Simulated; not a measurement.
# Cr2O2Br2, PBE +U with spin-orbit coupling: a self-consistent calculation at fixed positions

Program: an electronic-structure code (development build), plane waves with its own PAW datasets. The cell matches entry 1534386 of the Crystallography Open Database, at 0.968 times its volume per atom.

## Input

Lengths are in Å, energies in eV and positions fractional. Keys for the starting density, mixing and convergence are left out.

```yaml
crystal:
  lattice:
    - [3.82116928, 0.0, 0.0]
    - [0.0, 3.1970021, 0.0]
    - [0.0, 0.0, 8.26947325]
  atoms:
    - { symbol: Cr, position: [0.25, 0.25, 0.102], spin: 3, spin_axis: [0.0, 0.0, 1.0] }
    - { symbol: Cr, position: [0.75, 0.75, 0.898], spin: 3, spin_axis: [0.0, 0.0, 1.0] }
    - { symbol: O, position: [0.25, 0.75, 0.965] }
    - { symbol: O, position: [0.75, 0.25, 0.035] }
    - { symbol: Br, position: [0.25, 0.75, 0.32] }
    - { symbol: Br, position: [0.75, 0.25, 0.68] }
kpoints:
  mp_grid: { grid: [5, 6, 2], shift: [0.0, 0.0, 0.0] }
magnetization:
  noncollinear: true
  spin_orbit: true
scf:
  occupations: { method: fermi_dirac, width: 0.1437 }
hamiltonian:
  pseudopotentials: { kind: paw_fr }
  xc: pbe
  hubbard:
    projectors: all-electron-ortho-atomic
    sites: [{ species: Cr, l: d, u: 5.66, j: 0.63 }]
basis:
  ecutwfc: 420
```

## Result

- Free energy: -13455.4122 eV per cell, -2242.5687 eV per atom (its zero depends on the PAW datasets)
- Energy extrapolated to zero smearing: -13455.4119 eV per cell
- Valence electrons: 54
- k-points at the start of the run: 24
- Spin: spinor wavefunctions
- Total spin moment of the cell: about (0.0, 0.0, 6.0) μB

Electrons near each atom are the smooth valence density's integral over a sphere (radii in Å: Cr 1.40, O 0.95, Br 1.40). The spheres may overlap, only waves up to 11 Å⁻¹ are summed, and the values aren't ionic charges. The spin moments are the program's own, under a smooth weight round each atom that overlaps its neighbours', so an atom can show some of a neighbour's spin and they needn't add up to the total.

| Atom | Electrons | Spin moment (x, y, z), μB |
|---|---|---|
| Cr 1 | 13.95 | 0.00, 0.00, 2.66 |
| Cr 2 | 13.95 | 0.00, 0.00, 2.66 |
| O 3 | 5.83 | 0.00, 0.00, 0.51 |
| O 4 | 5.83 | 0.00, 0.00, 0.51 |
| Br 5 | 6.23 | 0.00, 0.00, 0.02 |
| Br 6 | 6.23 | 0.00, 0.00, 0.02 |

Eigenvalues of the Hubbard occupation matrices (spin and orbital together):

- Cr 1 3d: 0.07 0.08 0.08 0.23 0.27 0.32 0.38 0.99 0.99 0.99
- Cr 2 3d: 0.07 0.08 0.08 0.23 0.27 0.32 0.38 0.99 0.99 0.99

Long-wave Fourier components of the smooth valence density, as its integral over the cell times exp(-iG·r), in electrons:

| h k l | d, Å | Re | Im |
|---|---|---|---|
| 0 0 1 | 8.270 | 26.8 | 0.00 |
| 0 0 2 | 4.135 | 9.87 | 0.00 |
| 1 0 1 | 3.469 | -16.4 | 0.00 |
| 1 0 -1 | 3.469 | 16.4 | 0.00 |
| 0 1 1 | 2.982 | -7.79 | 0.00 |
| 0 1 -1 | 2.982 | 7.79 | 0.00 |
| 1 0 2 | 2.806 | -9.61 | 0.00 |
| 1 0 -2 | 2.806 | 9.61 | 0.00 |
| 0 0 3 | 2.756 | 5.36 | 0.00 |
| 0 1 2 | 2.529 | -22.1 | 0.00 |
| 0 1 -2 | 2.529 | 22.1 | 0.00 |
| 1 1 0 | 2.452 | -4.76 | 0.00 |
| 1 -1 0 | 2.452 | 4.76 | 0.00 |
| 1 1 1 | 2.351 | -6.48 | 0.00 |

This state isn't known to be the ground state.
